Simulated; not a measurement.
# NaIrCl3, a composed functional: a self-consistent calculation at fixed positions

Program: an electronic-structure code (development build), plane waves with its own PAW datasets. The cell is a known structure type with other elements put in, then strained and with its atoms displaced. It was generated, and needn't be a real material.

## Input

Lengths are in Å, energies in eV and positions fractional. Keys for the starting density, mixing and convergence are left out.

```yaml
crystal:
  lattice:
    - [4.727386, -0.095305, 0.053804]
    - [-0.095305, 4.888926, -0.069457]
    - [0.053804, -0.069457, 4.864662]
  atoms:
    - { symbol: Na, position: [0.990646, 0.989509, 0.999111] }
    - { symbol: Ir, position: [0.510232, 0.502348, 0.506632] }
    - { symbol: Cl, position: [0.994457, 0.501755, 0.503319] }
    - { symbol: Cl, position: [0.491154, 0.994375, 0.509085] }
    - { symbol: Cl, position: [0.493269, 0.501273, 0.990388] }
kpoints:
  mp_grid: { grid: [4, 4, 4], shift: [0.0, 0.5, 0.0] }
magnetization:
  spin_polarized: false
scf:
  occupations: { method: fermi_dirac }
  lower_state_search: "off"
hamiltonian:
  pseudopotentials: { kind: paw }
  xc: { exchange: { pbe: 0.74, rpbe: 0.26 }, correlation: pbe }
basis:
  ecutwfc: 420
```

## Result

- Free energy: -16670.0041 eV per cell, -3334.0008 eV per atom (its zero depends on the PAW datasets)
- Energy extrapolated to zero smearing: -16669.9536 eV per cell
- Valence electrons: 47
- k-points at the start of the run: 32
- Spin: not polarised

Electrons near each atom are the smooth valence density's integral over a sphere (radii in Å: Na 1.40, Ir 1.40, Cl 1.28). The spheres may overlap, only waves up to 11 Å⁻¹ are summed, and the values aren't ionic charges.

| Atom | Electrons |
|---|---|
| Na 1 | 8.06 |
| Ir 2 | 15.99 |
| Cl 3 | 6.38 |
| Cl 4 | 6.30 |
| Cl 5 | 6.32 |

Long-wave Fourier components of the smooth valence density, as its integral over the cell times exp(-iG·r), in electrons:

| h k l | d, Å | Re | Im |
|---|---|---|---|
| 0 1 0 | 4.885 | -11.4 | 1.01 |
| 0 0 1 | 4.862 | -11.3 | 1.36 |
| 1 0 0 | 4.724 | -11.1 | 0.96 |
| 0 1 -1 | 3.495 | 14.0 | 0.66 |
| 1 -1 0 | 3.464 | 13.9 | -0.68 |
| 1 0 1 | 3.425 | 13.8 | -1.23 |
| 0 1 1 | 3.399 | 13.8 | -0.38 |
| 1 0 -1 | 3.352 | 13.7 | 0.41 |
| 1 1 0 | 3.331 | 13.6 | -0.34 |
| 1 -1 1 | 2.870 | 6.80 | 1.20 |
| 1 -1 -1 | 2.775 | 6.49 | 0.40 |
| 1 1 -1 | 2.753 | 6.35 | 1.62 |
| 1 1 1 | 2.743 | 6.41 | 2.35 |
| 0 2 0 | 2.442 | 21.1 | 0.64 |

This state isn't known to be the ground state.
